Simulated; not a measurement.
# Cu4S2O10, r2SCAN: a self-consistent calculation at fixed positions

Program: an electronic-structure code (development build), plane waves with its own PAW datasets. The cell is a slab in vacuum. It was generated, and needn't be a real material.

## Input

Lengths are in Å, energies in eV and positions fractional. Keys for the starting density, mixing and convergence are left out.

```yaml
crystal:
  lattice:
    - [7.173515, 0.0, 0.0]
    - [1.03104, -5.579753, 0.0]
    - [0.0, 0.0, 21.32355692]
  atoms:
    - { symbol: Cu, position: [0.874439, 0.185494, 0.47364214], spin: 1.0 }
    - { symbol: Cu, position: [0.709842, 0.90723, 0.59130923], spin: 1.0 }
    - { symbol: Cu, position: [0.53302, 0.418362, 0.55713606], spin: 1.0 }
    - { symbol: Cu, position: [0.190516, 0.947615, 0.40177191], spin: 1.0 }
    - { symbol: S, position: [0.622631, 0.682747, 0.43172586] }
    - { symbol: S, position: [0.111314, 0.674845, 0.53024618] }
    - { symbol: O, position: [0.665335, 0.870222, 0.47351064] }
    - { symbol: O, position: [0.081933, 0.496608, 0.48239257] }
    - { symbol: O, position: [0.294987, 0.6347, 0.55481631] }
    - { symbol: O, position: [0.436563, 0.733479, 0.40546083] }
    - { symbol: O, position: [0.979126, 0.161434, 0.39862018] }
    - { symbol: O, position: [0.761516, 0.192239, 0.56194746] }
    - { symbol: O, position: [0.638561, 0.461791, 0.46262783] }
    - { symbol: O, position: [0.971946, 0.699136, 0.57604475] }
    - { symbol: O, position: [0.099319, 0.91212, 0.4946497] }
    - { symbol: O, position: [0.446253, 0.09841, 0.60137983] }
kpoints:
  mp_grid: { grid: [3, 3, 1], shift: [0.5, 0.5, 0.0] }
magnetization:
  spin_polarized: true
scf:
  occupations: { method: gaussian, width: 0.032 }
hamiltonian:
  pseudopotentials: { kind: paw }
  xc: r2scan
efield:
  axis: 3
  dipole_correction: true
basis:
  ecutwfc: 500
```

## Result

- Free energy: -34004.7310 eV per cell, -2125.2957 eV per atom (its zero depends on the PAW datasets)
- Energy extrapolated to zero smearing: -34004.7310 eV per cell
- Valence electrons: 148
- k-points at the start of the run: 5
- Spin: collinear
- Total spin moment of the cell: about 4.0 μB

Electrons near each atom are the smooth valence density's integral over a sphere (radii in Å: Cu 1.40, S 1.32, O 0.95). The spheres may overlap, only waves up to 11 Å⁻¹ are summed, and the values aren't ionic charges. The spin moments are the program's own, from other spheres that don't overlap.

| Atom | Electrons | Spin moment, μB |
|---|---|---|
| Cu 1 | 18.86 | 0.68 |
| Cu 2 | 18.60 | 0.50 |
| Cu 3 | 18.60 | 0.47 |
| Cu 4 | 18.79 | 0.41 |
| S 5 | 9.52 | -0.07 |
| S 6 | 10.82 | 0.00 |
| O 7 | 5.92 | -0.13 |
| O 8 | 5.93 | 0.01 |
| O 9 | 6.12 | 0.02 |
| O 10 | 6.03 | -0.10 |
| O 11 | 5.64 | 0.52 |
| O 12 | 5.62 | 0.45 |
| O 13 | 6.08 | -0.04 |
| O 14 | 6.11 | 0.02 |
| O 15 | 5.93 | 0.12 |
| O 16 | 5.30 | 1.08 |

Long-wave Fourier components of the smooth valence density, as its integral over the cell times exp(-iG·r), in electrons:

| h k l | d, Å | Re | Im |
|---|---|---|---|
| 0 0 1 | 21.324 | -133 | 1.95 |
| 0 0 2 | 10.662 | 94.0 | -4.35 |
| 0 0 3 | 7.108 | -43.5 | 6.96 |
| 1 0 0 | 7.054 | 0.24 | 18.1 |
| 1 0 1 | 6.697 | -16.2 | -30.8 |
| 1 0 -1 | 6.697 | 13.7 | -4.94 |
| 1 0 2 | 5.883 | 27.6 | 38.9 |
| 1 0 -2 | 5.883 | -19.4 | -5.07 |
| 0 1 0 | 5.580 | 19.7 | 5.68 |
| 0 1 1 | 5.398 | -14.3 | -10.1 |
| 0 1 -1 | 5.398 | -14.6 | 2.96 |
| 0 0 4 | 5.331 | -2.27 | -8.60 |
| 1 0 3 | 5.007 | -30.1 | -39.5 |
| 1 0 -3 | 5.007 | 13.7 | 10.3 |

This state isn't known to be the ground state.
